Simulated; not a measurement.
# Dy4Ge4Al2, a composed functional: a self-consistent calculation at fixed positions

Program: an electronic-structure code (development build), plane waves with its own PAW datasets. The cell is strained, with displaced atoms. It was generated, and needn't be a real material.

## Input

Lengths are in Å, energies in eV and positions fractional. Keys for the starting density, mixing and convergence are left out.

```yaml
crystal:
  lattice:
    - [6.871046, -0.03164, 0.002885]
    - [-0.03164, 6.893405, 0.002028]
    - [0.001763, 0.00124, 4.189626]
  atoms:
    - { symbol: Dy, position: [0.188053, 0.678925, 0.542131] }
    - { symbol: Dy, position: [0.311541, 0.165286, 0.512582] }
    - { symbol: Dy, position: [0.801827, 0.311807, 0.442529] }
    - { symbol: Dy, position: [0.719232, 0.862982, 0.580345] }
    - { symbol: Ge, position: [0.648972, 0.117041, 0.022192] }
    - { symbol: Ge, position: [0.891155, 0.643413, 0.018619] }
    - { symbol: Ge, position: [0.424788, 0.909041, 0.997892] }
    - { symbol: Ge, position: [0.127922, 0.376561, 0.902866] }
    - { symbol: Al, position: [0.972719, 0.973235, 0.038312] }
    - { symbol: Al, position: [0.512502, 0.488137, 0.016173] }
kpoints:
  mp_grid: { grid: [3, 3, 4], shift: [0.0, 0.5, 0.5] }
magnetization:
  spin_polarized: false
scf:
  occupations: { method: fermi_dirac }
hamiltonian:
  pseudopotentials: { kind: paw }
  xc: { exchange: r2scan, correlation: pbe }
basis:
  ecutwfc: 500
```

## Result

- Free energy: -60741.0428 eV per cell, -6074.1043 eV per atom (its zero depends on the PAW datasets)
- Energy extrapolated to zero smearing: -60740.4985 eV per cell
- Valence electrons: 142
- k-points at the start of the run: 18
- Spin: not polarised

Electrons near each atom are the smooth valence density's integral over a sphere (radii in Å: Dy 1.40, Ge 1.40, Al 1.40). The spheres may overlap, only waves up to 11 Å⁻¹ are summed, and the values aren't ionic charges.

| Atom | Electrons |
|---|---|
| Dy 1 | 17.93 |
| Dy 2 | 17.98 |
| Dy 3 | 18.04 |
| Dy 4 | 18.18 |
| Ge 5 | 13.86 |
| Ge 6 | 13.37 |
| Ge 7 | 13.52 |
| Ge 8 | 13.30 |
| Al 9 | 2.31 |
| Al 10 | 1.92 |

Long-wave Fourier components of the smooth valence density, as the integral over the cell of the density times exp(-iG·r), in electrons:

| h k l | d, Å | Re | Im |
|---|---|---|---|
| 0 1 0 | 6.893 | 9.50 | -2.65 |
| 1 0 0 | 6.871 | 2.14 | 5.36 |
| 1 -1 0 | 4.889 | -32.6 | 3.12 |
| 1 1 0 | 4.844 | -32.3 | 12.1 |
| 0 0 1 | 4.190 | -12.1 | 10.6 |
| 0 1 1 | 3.581 | -8.37 | 4.31 |
| 0 1 -1 | 3.579 | 7.76 | 3.05 |
| 1 0 1 | 3.578 | 5.79 | 7.31 |
| 1 0 -1 | 3.576 | -12.3 | 3.27 |
| 0 2 0 | 3.447 | -22.4 | 0.37 |
| 2 0 0 | 3.435 | -37.1 | 1.57 |
| 1 -1 1 | 3.182 | -20.0 | 9.39 |
| 1 -1 -1 | 3.181 | 2.95 | -4.31 |
| 1 1 1 | 3.170 | -22.7 | -14.2 |

This state isn't known to be the ground state. Spin polarisation was switched off, and a magnetic state may lie much lower.
